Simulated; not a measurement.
# O2Na2H2, PBE: a self-consistent calculation at fixed positions

Program: an electronic-structure code (development build), plane waves with its own PAW datasets. The cell is strained, with displaced atoms. It was generated, and needn't be a real material.

## Input

Lengths are in Å, energies in eV and positions fractional. Keys for the starting density, mixing and convergence are left out.

```yaml
crystal:
  lattice:
    - [3.645368, 0.095791, 0.008719]
    - [0.095623, 3.410387, 0.095734]
    - [1.47471, 0.197784, 5.660622]
  atoms:
    - { symbol: O, position: [0.92561, 0.231961, 0.232772] }
    - { symbol: O, position: [0.081797, 0.74716, 0.770418] }
    - { symbol: Na, position: [0.482069, 0.264514, 0.830721] }
    - { symbol: Na, position: [0.513367, 0.760142, 0.173578] }
    - { symbol: H, position: [0.681621, 0.247063, 0.37823] }
    - { symbol: H, position: [0.349964, 0.771826, 0.606533] }
kpoints:
  mp_grid: { grid: [5, 5, 3], shift: [0.0, 0.0, 0.5] }
magnetization:
  spin_polarized: false
scf:
  occupations: { method: fermi_dirac }
  lower_state_search: "off"
hamiltonian:
  pseudopotentials: { kind: paw }
  xc: pbe
basis:
  ecutwfc: 420
```

## Result

- Free energy: -4139.9929 eV per cell, -689.9988 eV per atom (its zero depends on the PAW datasets)
- Energy extrapolated to zero smearing: -4139.9929 eV per cell
- Valence electrons: 32
- k-points at the start of the run: 38
- Spin: not polarised

Electrons near each atom are the smooth valence density's integral over a sphere (radii in Å: O 0.95, Na 1.40, H 0.66). The spheres may overlap, only waves up to 11 Å⁻¹ are summed, and the values aren't ionic charges.

| Atom | Electrons |
|---|---|
| O 1 | 5.68 |
| O 2 | 5.59 |
| Na 3 | 8.36 |
| Na 4 | 8.33 |
| H 5 | 0.87 |
| H 6 | 0.70 |

Long-wave Fourier components of the smooth valence density, as its integral over the cell times exp(-iG·r), in electrons:

| h k l | d, Å | Re | Im |
|---|---|---|---|
| 0 0 1 | 5.650 | 7.71 | -0.17 |
| 1 0 0 | 3.523 | -5.61 | -0.35 |
| 0 1 0 | 3.403 | 0.37 | 0.02 |
| 1 0 1 | 3.400 | 1.38 | -0.27 |
| 0 1 1 | 2.990 | 1.94 | -1.56 |
| 0 1 -1 | 2.845 | -2.30 | 1.32 |
| 0 0 2 | 2.825 | -15.6 | 0.36 |
| 1 0 -1 | 2.700 | -10.5 | -0.10 |
| 1 0 2 | 2.539 | 1.24 | 0.13 |
| 1 1 0 | 2.496 | 3.70 | 0.11 |
| 1 1 1 | 2.495 | -17.4 | 0.68 |
| 1 -1 0 | 2.402 | -2.65 | 0.49 |
| 1 -1 1 | 2.324 | 17.1 | 0.29 |
| 0 1 2 | 2.236 | 8.53 | -1.03 |

This state isn't known to be the ground state.
